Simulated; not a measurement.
# O16S4Hg4, r2SCAN: a self-consistent calculation at fixed positions

Program: an electronic-structure code (development build), plane waves with its own PAW datasets. The cell is disordered. It was generated, and needn't be a real material.

## Input

Lengths are in Å, energies in eV and positions fractional. Keys for the starting density, mixing and convergence are left out.

```yaml
crystal:
  lattice:
    - [5.993725, 0.2728, 0.750516]
    - [-0.795852, 7.951235, -0.049633]
    - [-0.253046, 0.85266, 7.2088]
  atoms:
    - { symbol: O, position: [0.263758, 0.259737, 0.394994] }
    - { symbol: O, position: [0.879524, 0.403878, 0.969513] }
    - { symbol: O, position: [0.683091, 0.662309, 0.743486] }
    - { symbol: O, position: [0.563202, 0.692039, 0.477471] }
    - { symbol: S, position: [0.220615, 0.46886, 0.742077] }
    - { symbol: S, position: [0.678432, 0.040757, 0.410299] }
    - { symbol: S, position: [0.21296, 0.586562, 0.374913] }
    - { symbol: S, position: [0.354014, 0.127832, 0.691918] }
    - { symbol: O, position: [0.754928, 0.737298, 0.093226] }
    - { symbol: O, position: [0.294768, 0.441487, 0.067276] }
    - { symbol: O, position: [0.627688, 0.919829, 0.732651] }
    - { symbol: O, position: [0.231983, 0.993016, 0.381646] }
    - { symbol: O, position: [0.335347, 0.840341, 0.613507] }
    - { symbol: O, position: [0.959232, 0.808569, 0.418974] }
    - { symbol: O, position: [0.973028, 0.242158, 0.258145] }
    - { symbol: O, position: [0.886635, 0.079137, 0.061918] }
    - { symbol: Hg, position: [0.881029, 0.199401, 0.707726] }
    - { symbol: Hg, position: [0.344098, 0.772056, 0.005312] }
    - { symbol: Hg, position: [0.640379, 0.439357, 0.284363] }
    - { symbol: Hg, position: [0.461559, 0.144247, 0.075089] }
    - { symbol: O, position: [0.99796, 0.887849, 0.685165] }
    - { symbol: O, position: [0.587921, 0.40546, 0.82646] }
    - { symbol: O, position: [0.977606, 0.663831, 0.877619] }
    - { symbol: O, position: [0.861246, 0.515271, 0.563348] }
kpoints:
  mp_grid: { grid: [3, 3, 3], shift: [0.5, 0.0, 0.0] }
magnetization:
  spin_polarized: false
scf:
  occupations: { method: cold, width: 0.0123 }
  lower_state_search: "off"
hamiltonian:
  pseudopotentials: { kind: paw }
  xc: r2scan
basis:
  ecutwfc: 500
```

## Result

- Free energy: -67951.2088 eV per cell, -2831.3004 eV per atom (its zero depends on the PAW datasets)
- Energy extrapolated to zero smearing: -67951.2088 eV per cell
- Valence electrons: 200
- k-points at the start of the run: 14
- Spin: not polarised

Electrons near each atom are the smooth valence density's integral over a sphere (radii in Å: O 0.95, S 1.32, Hg 1.40). The spheres may overlap, only waves up to 11 Å⁻¹ are summed, and the values aren't ionic charges.

| Atom | Electrons |
|---|---|
| O 1 | 5.25 |
| O 2 | 5.21 |
| O 3 | 5.10 |
| O 4 | 5.19 |
| S 5 | 4.69 |
| S 6 | 4.68 |
| S 7 | 4.71 |
| S 8 | 4.79 |
| O 9 | 5.19 |
| O 10 | 5.28 |
| O 11 | 5.26 |
| O 12 | 5.17 |
| O 13 | 5.17 |
| O 14 | 5.12 |
| O 15 | 5.17 |
| O 16 | 5.21 |
| Hg 17 | 18.25 |
| Hg 18 | 18.24 |
| Hg 19 | 18.24 |
| Hg 20 | 18.29 |
| O 21 | 5.15 |
| O 22 | 5.22 |
| O 23 | 5.13 |
| O 24 | 5.24 |

Long-wave Fourier components of the smooth valence density, as the integral over the cell of the density times exp(-iG·r), in electrons:

| h k l | d, Å | Re | Im |
|---|---|---|---|
| 0 1 0 | 7.922 | -2.09 | -8.40 |
| 0 0 1 | 7.179 | 11.1 | 2.61 |
| 1 0 0 | 6.007 | -14.2 | 11.4 |
| 0 1 1 | 5.669 | -8.88 | 8.88 |
| 0 1 -1 | 5.028 | 8.82 | -9.81 |
| 1 -1 0 | 4.946 | -11.5 | -8.20 |
| 1 0 1 | 4.854 | -25.1 | 9.32 |
| 1 1 0 | 4.641 | 14.4 | -17.1 |
| 1 0 -1 | 4.394 | -8.40 | -26.7 |
| 1 1 1 | 4.191 | 1.75 | 9.02 |
| 1 -1 1 | 4.089 | -36.3 | -10.4 |
| 1 -1 -1 | 4.057 | 2.47 | 11.2 |
| 0 2 0 | 3.961 | -16.7 | -3.84 |
| 0 2 1 | 3.659 | -10.1 | -16.8 |

This state isn't known to be the ground state.
